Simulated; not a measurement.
# C2Bi4Se8Cl2, r2SCAN: a self-consistent calculation at fixed positions

Program: an electronic-structure code (development build), plane waves with its own PAW datasets. The cell is a known structure type with other elements put in, then strained and with its atoms displaced. It was generated, and needn't be a real material.

## Input

Lengths are in Å, energies in eV and positions fractional. Keys for the starting density, mixing and convergence are left out.

```yaml
crystal:
  lattice:
    - [-0.013801, 4.016758, 0.0495]
    - [10.244487, -2.043322, 0.036823]
    - [-4.761887, 1.897534, -10.196402]
  atoms:
    - { symbol: C, position: [0.830425, 0.103234, 0.441755] }
    - { symbol: C, position: [0.17065, 0.897272, 0.577634] }
    - { symbol: Bi, position: [0.155318, 0.293234, 0.912936] }
    - { symbol: Bi, position: [0.803034, 0.697888, 0.102485] }
    - { symbol: Bi, position: [0.571446, 0.33474, 0.219925] }
    - { symbol: Bi, position: [0.479731, 0.658353, 0.742101] }
    - { symbol: Se, position: [0.300053, 0.924806, 0.35951] }
    - { symbol: Se, position: [0.777467, 0.114898, 0.664218] }
    - { symbol: Se, position: [0.589941, 0.181466, 0.97629] }
    - { symbol: Se, position: [0.445762, 0.831898, 0.017711] }
    - { symbol: Se, position: [0.19379, 0.519836, 0.148301] }
    - { symbol: Se, position: [0.787149, 0.50923, 0.856655] }
    - { symbol: Se, position: [0.985956, 0.140724, 0.218661] }
    - { symbol: Se, position: [0.016934, 0.867088, 0.782072] }
    - { symbol: Cl, position: [0.353173, 0.316004, 0.531994] }
    - { symbol: Cl, position: [0.614936, 0.660495, 0.470576] }
kpoints:
  mp_grid: { grid: [5, 2, 2], shift: [0.0, 0.0, 0.0] }
magnetization:
  spin_polarized: false
scf:
  occupations: { method: fermi_dirac }
  lower_state_search: "off"
hamiltonian:
  pseudopotentials: { kind: paw }
  xc: r2scan
basis:
  ecutwfc: 500
```

## Result

- Free energy: -96130.9851 eV per cell, -6008.1866 eV per atom (its zero depends on the PAW datasets)
- Energy extrapolated to zero smearing: -96130.8471 eV per cell
- Valence electrons: 210
- k-points at the start of the run: 12
- Spin: not polarised

Electrons near each atom are the smooth valence density's integral over a sphere (radii in Å: C 1.06, Bi 1.40, Se 1.40, Cl 1.28). The spheres may overlap, only waves up to 11 Å⁻¹ are summed, and the values aren't ionic charges.

| Atom | Electrons |
|---|---|
| C 1 | 2.91 |
| C 2 | 2.88 |
| Bi 3 | 12.85 |
| Bi 4 | 12.74 |
| Bi 5 | 12.74 |
| Bi 6 | 12.60 |
| Se 7 | 14.64 |
| Se 8 | 14.68 |
| Se 9 | 15.30 |
| Se 10 | 14.96 |
| Se 11 | 15.09 |
| Se 12 | 15.02 |
| Se 13 | 14.82 |
| Se 14 | 14.87 |
| Cl 15 | 6.09 |
| Cl 16 | 6.10 |

Long-wave Fourier components of the smooth valence density, as its integral over the cell times exp(-iG·r), in electrons:

| h k l | d, Å | Re | Im |
|---|---|---|---|
| 0 0 1 | 10.190 | 42.7 | 1.22 |
| 0 1 0 | 9.255 | 5.61 | -2.42 |
| 0 1 -1 | 9.039 | -9.89 | -1.92 |
| 0 1 1 | 5.738 | -31.3 | -0.24 |
| 0 1 -2 | 5.584 | 1.25 | -6.63 |
| 0 2 -1 | 5.117 | -21.9 | 4.33 |
| 0 0 2 | 5.095 | -14.0 | -4.13 |
| 0 2 0 | 4.628 | -15.8 | -8.00 |
| 0 2 -2 | 4.519 | 7.56 | -1.73 |
| 1 0 0 | 3.925 | -5.72 | 6.66 |
| 1 -1 1 | 3.916 | -8.18 | 5.52 |
| 0 1 2 | 3.826 | 2.84 | 4.96 |
| 1 -1 0 | 3.820 | -1.53 | 3.03 |
| 1 0 1 | 3.762 | -20.7 | 9.27 |

This state isn't known to be the ground state.
